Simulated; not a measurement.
# P6Ti8, PBE: a self-consistent calculation at fixed positions

Program: an electronic-structure code (development build), plane waves with its own PAW datasets. The cell is strained, with displaced atoms. It was generated, and needn't be a real material.

## Input

Lengths are in Å, energies in eV and positions fractional. Keys for the starting density, mixing and convergence are left out.

```yaml
crystal:
  lattice:
    - [-3.65732, 3.650838, 3.758272]
    - [3.683035, -3.678891, 3.81204]
    - [3.720635, 3.742206, -3.786324]
  atoms:
    - { symbol: P, position: [0.245765, 0.625172, 0.364125] }
    - { symbol: P, position: [0.394647, 0.255117, 0.625991] }
    - { symbol: P, position: [0.7568, 0.873693, 0.13151] }
    - { symbol: P, position: [0.125641, 0.741734, 0.860928] }
    - { symbol: P, position: [0.626991, 0.377286, 0.255304] }
    - { symbol: P, position: [0.870939, 0.128529, 0.750273] }
    - { symbol: Ti, position: [0.158807, 0.157591, 0.158296] }
    - { symbol: Ti, position: [0.852253, 0.505273, 0.999586] }
    - { symbol: Ti, position: [0.50933, 0.995887, 0.348969] }
    - { symbol: Ti, position: [0.012544, 0.859166, 0.514964] }
    - { symbol: Ti, position: [0.354179, 0.515301, 0.00181] }
    - { symbol: Ti, position: [0.637965, 0.637066, 0.647093] }
    - { symbol: Ti, position: [0.000322, 0.350828, 0.505058] }
    - { symbol: Ti, position: [0.503131, 0.002411, 0.864106] }
kpoints:
  mp_grid: { grid: [4, 4, 4], shift: [0.5, 0.0, 0.5] }
magnetization:
  spin_polarized: false
scf:
  occupations: { method: fermi_dirac }
  lower_state_search: "off"
hamiltonian:
  pseudopotentials: { kind: paw }
  xc: pbe
basis:
  ecutwfc: 420
```

## Result

- Free energy: -24547.5218 eV per cell, -1753.3944 eV per atom (its zero depends on the PAW datasets)
- Energy extrapolated to zero smearing: -24547.3534 eV per cell
- Valence electrons: 126
- k-points at the start of the run: 32
- Spin: not polarised

Electrons near each atom are the smooth valence density's integral over a sphere (radii in Å: P 1.39, Ti 1.40). The spheres may overlap, only waves up to 11 Å⁻¹ are summed, and the values aren't ionic charges.

| Atom | Electrons |
|---|---|
| P 1 | 4.88 |
| P 2 | 4.90 |
| P 3 | 4.91 |
| P 4 | 4.93 |
| P 5 | 4.88 |
| P 6 | 4.86 |
| Ti 7 | 11.06 |
| Ti 8 | 11.16 |
| Ti 9 | 11.18 |
| Ti 10 | 11.09 |
| Ti 11 | 11.13 |
| Ti 12 | 11.14 |
| Ti 13 | 11.14 |
| Ti 14 | 11.12 |

Long-wave Fourier components of the smooth valence density, as its integral over the cell times exp(-iG·r), in electrons:

| h k l | d, Å | Re | Im |
|---|---|---|---|
| 0 1 0 | 5.311 | -1.01 | 0.31 |
| 0 1 -1 | 5.309 | 0.25 | 2.27 |
| 0 0 1 | 5.276 | -0.05 | 0.14 |
| 1 0 -1 | 5.274 | -0.76 | -0.82 |
| 1 0 0 | 5.269 | -1.27 | -0.31 |
| 1 -1 0 | 5.186 | -1.09 | 0.62 |
| 1 1 -1 | 3.785 | -2.05 | -1.93 |
| 1 -1 -1 | 3.701 | -2.47 | 0.38 |
| 1 -1 1 | 3.696 | 0.09 | 0.27 |
| 1 1 -2 | 3.076 | 14.8 | 9.42 |
| 1 1 0 | 3.075 | -13.9 | -9.04 |
| 0 2 -1 | 3.072 | 14.6 | -11.8 |
| 0 1 1 | 3.053 | -15.4 | -7.97 |
| 0 1 -2 | 3.052 | -14.9 | -8.55 |

This state isn't known to be the ground state.
